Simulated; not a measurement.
# Zn2Hg2Ca, BLYP +U with spin-orbit coupling: a self-consistent calculation at fixed positions

Program: an electronic-structure code (development build), plane waves with its own PAW datasets. The cell is a known structure type with other elements put in, at an estimated volume. It was generated, and needn't be a real material.

## Input

Lengths are in Å, energies in eV and positions fractional. Keys for the starting density, mixing and convergence are left out.

```yaml
crystal:
  lattice:
    - [2.276388, 3.942819, 0.0]
    - [-2.276388, 3.942819, 0.0]
    - [0.0, 0.0, 7.392245]
  atoms:
    - { symbol: Zn, position: [0.3333, 0.3334, 0.6299] }
    - { symbol: Zn, position: [0.6667, 0.6666, 0.3701] }
    - { symbol: Hg, position: [0.3333, 0.3334, 0.2422] }
    - { symbol: Hg, position: [0.6667, 0.6666, 0.7578] }
    - { symbol: Ca, position: [0.0, 0.0, 0.0] }
kpoints:
  mp_grid: { grid: [5, 5, 3], shift: [0.0, 0.0, 0.0] }
magnetization:
  noncollinear: true
  spin_orbit: true
scf:
  occupations: { method: fermi_dirac, width: 0.0135 }
hamiltonian:
  pseudopotentials: { kind: paw_fr }
  xc: blyp
  hubbard:
    projectors: all-electron-ortho-atomic
    sites: [{ species: Hg, l: d, u_eff: 9.51 }]
basis:
  ecutwfc: 420
```

## Result

- Free energy: -36244.7754 eV per cell, -7248.9551 eV per atom (its zero depends on the PAW datasets)
- Energy extrapolated to zero smearing: -36244.7723 eV per cell
- Valence electrons: 74
- k-points at the start of the run: 24
- Spin: spinor wavefunctions, with every site's spin moment under 0.01 μB

Electrons near each atom are the smooth valence density's integral over a sphere (radii in Å: Zn 1.40, Hg 1.40, Ca 1.40). The spheres may overlap, only waves up to 11 Å⁻¹ are summed, and the values aren't ionic charges.

| Atom | Electrons |
|---|---|
| Zn 1 | 11.06 |
| Zn 2 | 11.06 |
| Hg 3 | 18.68 |
| Hg 4 | 18.68 |
| Ca 5 | 8.37 |

Eigenvalues of the Hubbard occupation matrices (spin and orbital together):

- Hg 3 5d: 1.00 1.00 1.00 1.00 1.00 1.00 1.00 1.00 1.00 1.00
- Hg 4 5d: 1.00 1.00 1.00 1.00 1.00 1.00 1.00 1.00 1.00 1.00

Long-wave Fourier components of the smooth valence density, as its integral over the cell times exp(-iG·r), in electrons:

| h k l | d, Å | Re | Im |
|---|---|---|---|
| 0 0 1 | 7.392 | -4.78 | 0.00 |
| 0 1 0 | 3.943 | -17.9 | 0.00 |
| 1 0 0 | 3.943 | -17.9 | 0.00 |
| 1 1 0 | 3.943 | -17.9 | 0.00 |
| 0 0 2 | 3.696 | -23.6 | 0.00 |
| 0 1 1 | 3.479 | -1.01 | 0.00 |
| 0 1 -1 | 3.479 | 24.4 | 0.00 |
| 1 0 1 | 3.479 | -1.02 | 0.00 |
| 1 0 -1 | 3.479 | 24.4 | 0.00 |
| 1 1 1 | 3.479 | 24.4 | 0.00 |
| 1 1 -1 | 3.479 | -1.02 | 0.00 |
| 0 1 2 | 2.697 | 1.21 | 0.00 |
| 0 1 -2 | 2.697 | 32.5 | 0.00 |
| 1 0 2 | 2.697 | 1.19 | 0.00 |

This state isn't known to be the ground state.
